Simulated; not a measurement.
# As2B2Zr2, PBEsol: a self-consistent calculation at fixed positions

Program: an electronic-structure code (development build), plane waves with its own PAW datasets. The cell is a known structure type with other elements put in, at an estimated volume. It was generated, and needn't be a real material.

## Input

Lengths are in Å, energies in eV and positions fractional. Keys for the starting density, mixing and convergence are left out.

```yaml
crystal:
  lattice:
    - [3.251277, 0.0, 0.0]
    - [0.0, 3.251277, 0.0]
    - [0.0, 0.0, 7.357192]
  atoms:
    - { symbol: As, position: [0.25, 0.25, 0.6117] }
    - { symbol: As, position: [0.75, 0.75, 0.3883] }
    - { symbol: B, position: [0.75, 0.25, 0.0] }
    - { symbol: B, position: [0.25, 0.75, 0.0] }
    - { symbol: Zr, position: [0.25, 0.25, 0.2558] }
    - { symbol: Zr, position: [0.75, 0.75, 0.7442] }
kpoints:
  mp_grid: { grid: [6, 6, 3], shift: [0.0, 0.0, 0.0] }
magnetization:
  spin_polarized: false
scf:
  occupations: { method: fermi_dirac }
  lower_state_search: "off"
hamiltonian:
  pseudopotentials: { kind: paw }
  xc: pbesol
basis:
  ecutwfc: 420
```

## Result

- Free energy: -18187.3308 eV per cell, -3031.2218 eV per atom (its zero depends on the PAW datasets)
- Energy extrapolated to zero smearing: -18187.2550 eV per cell
- Valence electrons: 60
- k-points at the start of the run: 20
- Spin: not polarised

Electrons near each atom are the smooth valence density's integral over a sphere (radii in Å: As 1.40, B 1.15, Zr 1.40). The spheres may overlap, only waves up to 11 Å⁻¹ are summed, and the values aren't ionic charges.

| Atom | Electrons |
|---|---|
| As 1 | 14.78 |
| As 2 | 14.78 |
| B 3 | 2.58 |
| B 4 | 2.58 |
| Zr 5 | 10.75 |
| Zr 6 | 10.75 |

Long-wave Fourier components of the smooth valence density, as its integral over the cell times exp(-iG·r), in electrons:

| h k l | d, Å | Re | Im |
|---|---|---|---|
| 0 0 1 | 7.357 | -16.7 | 0.00 |
| 0 0 2 | 3.679 | -7.60 | 0.00 |
| 0 1 1 | 2.974 | 1.12 | 0.00 |
| 0 1 -1 | 2.974 | -1.12 | 0.00 |
| 1 0 1 | 2.974 | 1.12 | 0.00 |
| 1 0 -1 | 2.974 | -1.12 | 0.00 |
| 0 0 3 | 2.452 | 11.7 | 0.00 |
| 0 1 2 | 2.436 | -16.3 | 0.00 |
| 0 1 -2 | 2.436 | 16.3 | 0.00 |
| 1 0 2 | 2.436 | -16.3 | 0.00 |
| 1 0 -2 | 2.436 | 16.3 | 0.00 |
| 1 1 0 | 2.299 | -23.0 | 0.00 |
| 1 -1 0 | 2.299 | 23.0 | 0.00 |
| 1 1 1 | 2.194 | 13.5 | 0.00 |

This state isn't known to be the ground state.
